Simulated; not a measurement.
# BiTl2InF6, r2SCAN: a self-consistent calculation at fixed positions

Program: an electronic-structure code (development build), plane waves with its own PAW datasets. The cell is a known structure type with other elements put in, then strained and with its atoms displaced. It was generated, and needn't be a real material.

## Input

Lengths are in Å, energies in eV and positions fractional. Keys for the starting density, mixing and convergence are left out.

```yaml
crystal:
  lattice:
    - [0.023424, 4.477936, 4.540222]
    - [4.420924, 0.112257, 4.45139]
    - [4.431598, 4.399777, 0.101583]
  atoms:
    - { symbol: Bi, position: [0.960039, 0.026687, 0.007049] }
    - { symbol: Tl, position: [0.206412, 0.23907, 0.304667] }
    - { symbol: Tl, position: [0.728762, 0.75852, 0.721409] }
    - { symbol: In, position: [0.463953, 0.541475, 0.49161] }
    - { symbol: F, position: [0.773858, 0.249404, 0.186315] }
    - { symbol: F, position: [0.248084, 0.760931, 0.230073] }
    - { symbol: F, position: [0.221326, 0.772287, 0.759277] }
    - { symbol: F, position: [0.785924, 0.249178, 0.747383] }
    - { symbol: F, position: [0.229836, 0.25978, 0.738187] }
    - { symbol: F, position: [0.768868, 0.761844, 0.254832] }
kpoints:
  mp_grid: { grid: [4, 4, 4], shift: [0.0, 0.0, 0.0] }
magnetization:
  spin_polarized: false
scf:
  occupations: { method: methfessel_paxton, width: 0.0623 }
  lower_state_search: "off"
hamiltonian:
  pseudopotentials: { kind: paw }
  xc: r2scan
basis:
  ecutwfc: 500
```

## Result

- Free energy: -45797.7884 eV per cell, -4579.7788 eV per atom (its zero depends on the PAW datasets)
- Energy extrapolated to zero smearing: -45797.7885 eV per cell
- Valence electrons: 96
- k-points at the start of the run: 36
- Spin: not polarised

Electrons near each atom are the smooth valence density's integral over a sphere (radii in Å: Bi 1.40, Tl 1.40, In 1.40, F 0.96). The spheres may overlap, only waves up to 11 Å⁻¹ are summed, and the values aren't ionic charges.

| Atom | Electrons |
|---|---|
| Bi 1 | 13.70 |
| Tl 2 | 11.14 |
| Tl 3 | 11.13 |
| In 4 | 11.47 |
| F 5 | 6.92 |
| F 6 | 6.76 |
| F 7 | 6.76 |
| F 8 | 6.83 |
| F 9 | 6.73 |
| F 10 | 6.78 |

Long-wave Fourier components of the smooth valence density, as its integral over the cell times exp(-iG·r), in electrons:

| h k l | d, Å | Re | Im |
|---|---|---|---|
| 1 1 1 | 5.188 | 9.50 | 0.59 |
| 1 0 0 | 5.151 | 7.60 | 0.56 |
| 0 0 1 | 5.031 | -1.18 | -0.04 |
| 0 1 0 | 5.014 | 3.90 | 0.73 |
| 1 1 0 | 4.442 | 14.7 | -4.96 |
| 0 1 1 | 4.414 | 14.9 | -4.06 |
| 1 0 1 | 4.380 | 14.0 | 5.58 |
| 2 1 1 | 3.188 | 19.3 | 12.8 |
| 1 2 1 | 3.135 | 19.2 | -1.33 |
| 1 0 -1 | 3.127 | 18.3 | 7.23 |
| 1 1 2 | 3.121 | 19.2 | -2.08 |
| 1 -1 0 | 3.097 | 17.6 | 10.2 |
| 0 1 -1 | 3.054 | 17.2 | -2.57 |
| 2 2 1 | 2.710 | -0.35 | 0.92 |

This state isn't known to be the ground state.
